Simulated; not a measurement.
# Ag2Hg2S6As2, PBE: a self-consistent calculation at fixed positions

Program: an electronic-structure code (development build), plane waves with its own PAW datasets. The cell is a crystal's, with a point defect. It was generated, and needn't be a real material.

## Input

Lengths are in Å, energies in eV and positions fractional. Keys for the starting density, mixing and convergence are left out.

```yaml
crystal:
  lattice:
    - [-7.81399, 0.016169, -0.014856]
    - [-1.409528, -5.733104, 3.035563]
    - [-1.433127, 5.736287, 3.030452]
  atoms:
    - { symbol: Ag, position: [0.74157, 0.977623, 0.032038] }
    - { symbol: Ag, position: [0.243843, 0.031942, 0.989473] }
    - { symbol: Hg, position: [0.215488, 0.70644, 0.342913] }
    - { symbol: S, position: [0.715892, 0.345195, 0.702681] }
    - { symbol: As, position: [0.720104, 0.663155, 0.367844] }
    - { symbol: As, position: [0.210084, 0.377023, 0.681555] }
    - { symbol: S, position: [0.565982, 0.446264, 0.463612] }
    - { symbol: S, position: [0.074173, 0.437477, 0.431846] }
    - { symbol: S, position: [0.017706, 0.185367, 0.75729] }
    - { symbol: S, position: [0.520345, 0.745336, 0.173317] }
    - { symbol: Hg, position: [0.559437, 0.019678, 0.758456] }
    - { symbol: S, position: [0.049093, 0.771916, 0.031813] }
kpoints:
  mp_grid: { grid: [3, 4, 4], shift: [0.0, 0.5, 0.0] }
magnetization:
  spin_polarized: false
scf:
  occupations: { method: fermi_dirac }
  lower_state_search: "off"
hamiltonian:
  pseudopotentials: { kind: paw }
  xc: pbe
basis:
  ecutwfc: 420
```

## Result

- Free energy: -57930.2795 eV per cell, -4827.5233 eV per atom (its zero depends on the PAW datasets)
- Energy extrapolated to zero smearing: -57930.2360 eV per cell
- Valence electrons: 144
- k-points at the start of the run: 24
- Spin: not polarised

Electrons near each atom are the smooth valence density's integral over a sphere (radii in Å: Ag 1.40, Hg 1.40, S 1.32, As 1.40). The spheres may overlap, only waves up to 11 Å⁻¹ are summed, and the values aren't ionic charges.

| Atom | Electrons |
|---|---|
| Ag 1 | 17.98 |
| Ag 2 | 18.01 |
| Hg 3 | 18.53 |
| S 4 | 5.05 |
| As 5 | 14.18 |
| As 6 | 14.07 |
| S 7 | 5.23 |
| S 8 | 5.29 |
| S 9 | 5.23 |
| S 10 | 5.20 |
| Hg 11 | 18.81 |
| S 12 | 5.33 |

Long-wave Fourier components of the smooth valence density, as the integral over the cell of the density times exp(-iG·r), in electrons:

| h k l | d, Å | Re | Im |
|---|---|---|---|
| 1 0 0 | 7.082 | -8.66 | -7.59 |
| 0 1 -1 | 5.735 | 9.08 | -20.6 |
| 0 1 0 | 5.368 | 20.0 | 13.1 |
| 0 0 1 | 5.364 | 6.98 | 3.80 |
| 1 0 1 | 5.350 | 1.32 | -4.44 |
| 1 1 0 | 5.339 | -19.2 | 7.45 |
| 1 -1 1 | 4.466 | -6.22 | -8.67 |
| 1 1 -1 | 4.448 | 3.08 | 23.1 |
| 1 -1 0 | 3.671 | -8.14 | 11.2 |
| 1 0 -1 | 3.665 | -1.89 | 10.3 |
| 2 0 1 | 3.652 | -2.44 | 25.7 |
| 2 1 0 | 3.643 | 1.13 | -10.6 |
| 2 0 0 | 3.541 | -39.8 | -37.1 |
| 1 1 1 | 3.349 | -8.56 | -19.2 |

This state isn't known to be the ground state.
